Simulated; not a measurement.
# O8Cr2Ba4, PBE +U: a self-consistent calculation at fixed positions

Program: an electronic-structure code (development build), plane waves with its own PAW datasets. The cell is a known structure type with other elements put in, at an estimated volume. It was generated, and needn't be a real material.

## Input

Lengths are in Å, energies in eV and positions fractional. Keys for the starting density, mixing and convergence are left out.

```yaml
crystal:
  lattice:
    - [0.0, 8.08376652, 0.0]
    - [4.04188326, 0.0, 0.0]
    - [2.02094163, 2.02094163, -6.22227981]
  atoms:
    - { symbol: O, position: [0.25, 0.0, 0.0] }
    - { symbol: O, position: [0.75, 0.0, 0.0] }
    - { symbol: O, position: [0.0, 0.5, 0.0] }
    - { symbol: O, position: [0.5, 0.5, 0.0] }
    - { symbol: Cr, position: [0.0, 0.0, 0.0] }
    - { symbol: Cr, position: [0.5, 0.0, 0.0] }
    - { symbol: Ba, position: [0.1777, 0.3554, 0.2892] }
    - { symbol: Ba, position: [0.6777, 0.3554, 0.2892] }
    - { symbol: Ba, position: [0.3223, 0.6446, 0.7108] }
    - { symbol: Ba, position: [0.8223, 0.6446, 0.7108] }
    - { symbol: O, position: [0.08095, 0.1619, 0.6762] }
    - { symbol: O, position: [0.58095, 0.1619, 0.6762] }
    - { symbol: O, position: [0.41905, 0.8381, 0.3238] }
    - { symbol: O, position: [0.91905, 0.8381, 0.3238] }
kpoints:
  mp_grid: { grid: [3, 5, 3], shift: [0.0, 0.5, 0.0] }
magnetization:
  spin_polarized: true
  magnetic_field: -10.35
scf:
  occupations: { method: fermi_dirac }
hamiltonian:
  pseudopotentials: { kind: paw }
  xc: pbe
  hubbard:
    projectors: all-electron-ortho-atomic
    sites: [{ species: Cr, l: d, u_eff: 2.94 }]
basis:
  ecutwfc: 420
```

## Result

- Free energy: -35101.3636 eV per cell, -2507.2403 eV per atom (its zero depends on the PAW datasets)
- Energy extrapolated to zero smearing: -35101.2413 eV per cell
- Valence electrons: 116
- k-points at the start of the run: 23
- Spin: collinear
- Total spin moment of the cell: about -4.0 μB

Electrons near each atom are the smooth valence density's integral over a sphere (radii in Å: O 0.95, Cr 1.40, Ba 1.40). The spheres may overlap, only waves up to 11 Å⁻¹ are summed, and the values aren't ionic charges. The spin moments are the program's own, from other spheres that don't overlap.

| Atom | Electrons | Spin moment, μB |
|---|---|---|
| O 1 | 5.68 | 0.13 |
| O 2 | 5.68 | 0.13 |
| O 3 | 5.68 | 0.13 |
| O 4 | 5.68 | 0.13 |
| Cr 5 | 13.82 | -2.12 |
| Cr 6 | 13.82 | -2.12 |
| Ba 7 | 7.50 | 0.01 |
| Ba 8 | 7.50 | 0.01 |
| Ba 9 | 7.50 | 0.01 |
| Ba 10 | 7.50 | 0.01 |
| O 11 | 5.63 | 0.12 |
| O 12 | 5.63 | 0.12 |
| O 13 | 5.63 | 0.12 |
| O 14 | 5.63 | 0.12 |

Long-wave Fourier components of the smooth valence density, as the integral over the cell of the density times exp(-iG·r), in electrons:

| h k l | d, Å | Re | Im |
|---|---|---|---|
| 0 0 1 | 6.222 | 30.0 | 0.00 |
| 0 1 0 | 3.844 | 19.4 | 0.00 |
| 0 1 1 | 3.844 | 19.4 | 0.00 |
| 2 0 0 | 3.844 | 19.4 | 0.00 |
| 2 0 1 | 3.844 | 19.4 | 0.00 |
| 0 0 2 | 3.111 | 12.9 | 0.00 |
| 0 1 2 | 2.895 | 12.1 | 0.00 |
| 0 1 -1 | 2.895 | 12.1 | 0.00 |
| 2 0 2 | 2.895 | 12.1 | 0.00 |
| 2 0 -1 | 2.895 | 12.1 | 0.00 |
| 2 1 1 | 2.858 | 30.7 | 0.00 |
| 2 -1 0 | 2.858 | 30.7 | 0.00 |
| 2 1 0 | 2.597 | -9.42 | 0.00 |
| 2 1 2 | 2.597 | -9.42 | 0.00 |

This state isn't known to be the ground state.
